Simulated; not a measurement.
# SbBa2O6Nd, r2SCAN: a self-consistent calculation at fixed positions

Program: an electronic-structure code (development build), plane waves with its own PAW datasets. The cell is strained, with displaced atoms. It was generated, and needn't be a real material.

## Input

Lengths are in Å, energies in eV and positions fractional. Keys for the starting density, mixing and convergence are left out.

```yaml
crystal:
  lattice:
    - [0.126834, 4.281922, 4.454745]
    - [4.240579, 0.055351, 4.526228]
    - [4.325749, 4.438574, -0.029819]
  atoms:
    - { symbol: Sb, position: [0.964898, 0.974753, 0.0286] }
    - { symbol: Ba, position: [0.284735, 0.245118, 0.247442] }
    - { symbol: Ba, position: [0.744339, 0.74376, 0.743124] }
    - { symbol: O, position: [0.74383, 0.246878, 0.232931] }
    - { symbol: O, position: [0.234714, 0.760738, 0.241313] }
    - { symbol: O, position: [0.247455, 0.749171, 0.778768] }
    - { symbol: O, position: [0.775533, 0.249101, 0.784585] }
    - { symbol: O, position: [0.22761, 0.270009, 0.726529] }
    - { symbol: O, position: [0.737353, 0.754499, 0.266359] }
    - { symbol: Nd, position: [0.479177, 0.476991, 0.520287] }
kpoints:
  mp_grid: { grid: [4, 4, 4], shift: [0.5, 0.5, 0.0] }
magnetization:
  spin_polarized: false
scf:
  occupations: { method: fermi_dirac, width: 0.0485 }
  lower_state_search: standard
hamiltonian:
  pseudopotentials: { kind: paw }
  xc: r2scan
basis:
  ecutwfc: 500
```

## Result

- Free energy: -29193.2808 eV per cell, -2919.3281 eV per atom (its zero depends on the PAW datasets)
- Energy extrapolated to zero smearing: -29193.2534 eV per cell
- Valence electrons: 85
- k-points at the start of the run: 32
- Spin: not polarised

Electrons near each atom are the smooth valence density's integral over a sphere (radii in Å: Sb 1.40, Ba 1.40, O 0.95, Nd 1.40). The spheres may overlap, only waves up to 11 Å⁻¹ are summed, and the values aren't ionic charges.

| Atom | Electrons |
|---|---|
| Sb 1 | 13.60 |
| Ba 2 | 7.33 |
| Ba 3 | 7.32 |
| O 4 | 5.73 |
| O 5 | 5.67 |
| O 6 | 5.71 |
| O 7 | 5.74 |
| O 8 | 5.68 |
| O 9 | 5.70 |
| Nd 10 | 11.84 |

Long-wave Fourier components of the smooth valence density, as its integral over the cell times exp(-iG·r), in electrons:

| h k l | d, Å | Re | Im |
|---|---|---|---|
| 0 0 1 | 5.126 | 2.95 | -0.99 |
| 1 1 1 | 5.083 | 8.82 | 0.41 |
| 0 1 0 | 4.986 | 1.36 | 0.36 |
| 1 0 0 | 4.881 | 1.40 | 1.28 |
| 1 1 0 | 4.504 | 18.8 | 6.80 |
| 1 0 1 | 4.328 | 20.0 | 3.67 |
| 0 1 1 | 4.216 | 19.6 | -2.31 |
| 0 1 -1 | 3.158 | 13.5 | 5.88 |
| 1 1 2 | 3.098 | 14.5 | 3.32 |
| 1 2 1 | 3.094 | 12.5 | 3.65 |
| 2 1 1 | 3.085 | 12.9 | 5.01 |
| 1 0 -1 | 3.062 | 12.5 | 3.40 |
| 1 -1 0 | 2.947 | 12.4 | 1.16 |
| 1 1 -1 | 2.712 | 3.58 | 2.12 |

This state isn't known to be the ground state.
